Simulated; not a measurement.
# Na2Fe2F8, a composed functional: a self-consistent calculation at fixed positions

Program: an electronic-structure code (development build), plane waves with its own PAW datasets. The cell is a known structure type with other elements put in, at an estimated volume. It was generated, and needn't be a real material.

## Input

Lengths are in Å, energies in eV and positions fractional. Keys for the starting density, mixing and convergence are left out.

```yaml
crystal:
  lattice:
    - [5.658222, 0.0, 0.0]
    - [0.0, 4.809734, 0.0]
    - [-1.808183, 0.0, 5.366708]
  atoms:
    - { symbol: Na, position: [0.5, 0.5, 0.0] }
    - { symbol: Na, position: [0.5, 0.0, 0.5] }
    - { symbol: Fe, position: [0.0, 0.5, 0.5] }
    - { symbol: Fe, position: [0.0, 0.0, 0.0] }
    - { symbol: F, position: [0.878, 0.767, 0.66] }
    - { symbol: F, position: [0.122, 0.267, 0.84] }
    - { symbol: F, position: [0.122, 0.233, 0.34] }
    - { symbol: F, position: [0.878, 0.733, 0.16] }
    - { symbol: F, position: [0.304, 0.651, 0.615] }
    - { symbol: F, position: [0.696, 0.151, 0.885] }
    - { symbol: F, position: [0.696, 0.349, 0.385] }
    - { symbol: F, position: [0.304, 0.849, 0.115] }
kpoints:
  mp_grid: { grid: [4, 4, 4], shift: [0.0, 0.5, 0.0] }
magnetization:
  spin_polarized: false
scf:
  occupations: { method: methfessel_paxton, width: 0.0123 }
  lower_state_search: "off"
hamiltonian:
  pseudopotentials: { kind: paw }
  xc:
    exchange: { pbe: { weight: 1.0, kappa: 0.773, mu: 0.2223 } }
    correlation: lda
basis:
  ecutwfc: 420
```

## Result

- Free energy: -18560.7598 eV per cell, -1546.7300 eV per atom (its zero depends on the PAW datasets)
- Energy extrapolated to zero smearing: -18560.7598 eV per cell
- Valence electrons: 106
- k-points at the start of the run: 20
- Spin: not polarised

Electrons near each atom are the smooth valence density's integral over a sphere (radii in Å: Na 1.40, Fe 1.40, F 0.96). The spheres may overlap, only waves up to 11 Å⁻¹ are summed, and the values aren't ionic charges.

| Atom | Electrons |
|---|---|
| Na 1 | 8.48 |
| Na 2 | 8.48 |
| Fe 3 | 16.85 |
| Fe 4 | 16.85 |
| F 5 | 6.73 |
| F 6 | 6.73 |
| F 7 | 6.73 |
| F 8 | 6.73 |
| F 9 | 6.76 |
| F 10 | 6.76 |
| F 11 | 6.76 |
| F 12 | 6.76 |

Long-wave Fourier components of the smooth valence density, as its integral over the cell times exp(-iG·r), in electrons:

| h k l | d, Å | Re | Im |
|---|---|---|---|
| 1 0 0 | 5.362 | 22.0 | 0.00 |
| 0 1 1 | 3.582 | 19.2 | 0.00 |
| 0 1 -1 | 3.582 | 19.2 | 0.00 |
| 1 1 0 | 3.580 | 2.01 | 0.00 |
| 1 -1 0 | 3.580 | -2.01 | 0.00 |
| 1 1 -1 | 3.323 | 42.9 | 0.00 |
| 1 -1 -1 | 3.323 | 42.9 | 0.00 |
| 1 0 -2 | 2.781 | 7.81 | 0.00 |
| 1 1 1 | 2.723 | 21.3 | 0.00 |
| 1 -1 1 | 2.723 | 21.3 | 0.00 |
| 0 0 2 | 2.683 | 27.7 | 0.00 |
| 2 0 0 | 2.681 | 18.4 | 0.00 |
| 1 1 -2 | 2.408 | 0.20 | 0.00 |
| 1 -1 -2 | 2.408 | -0.20 | 0.00 |

This state isn't known to be the ground state.
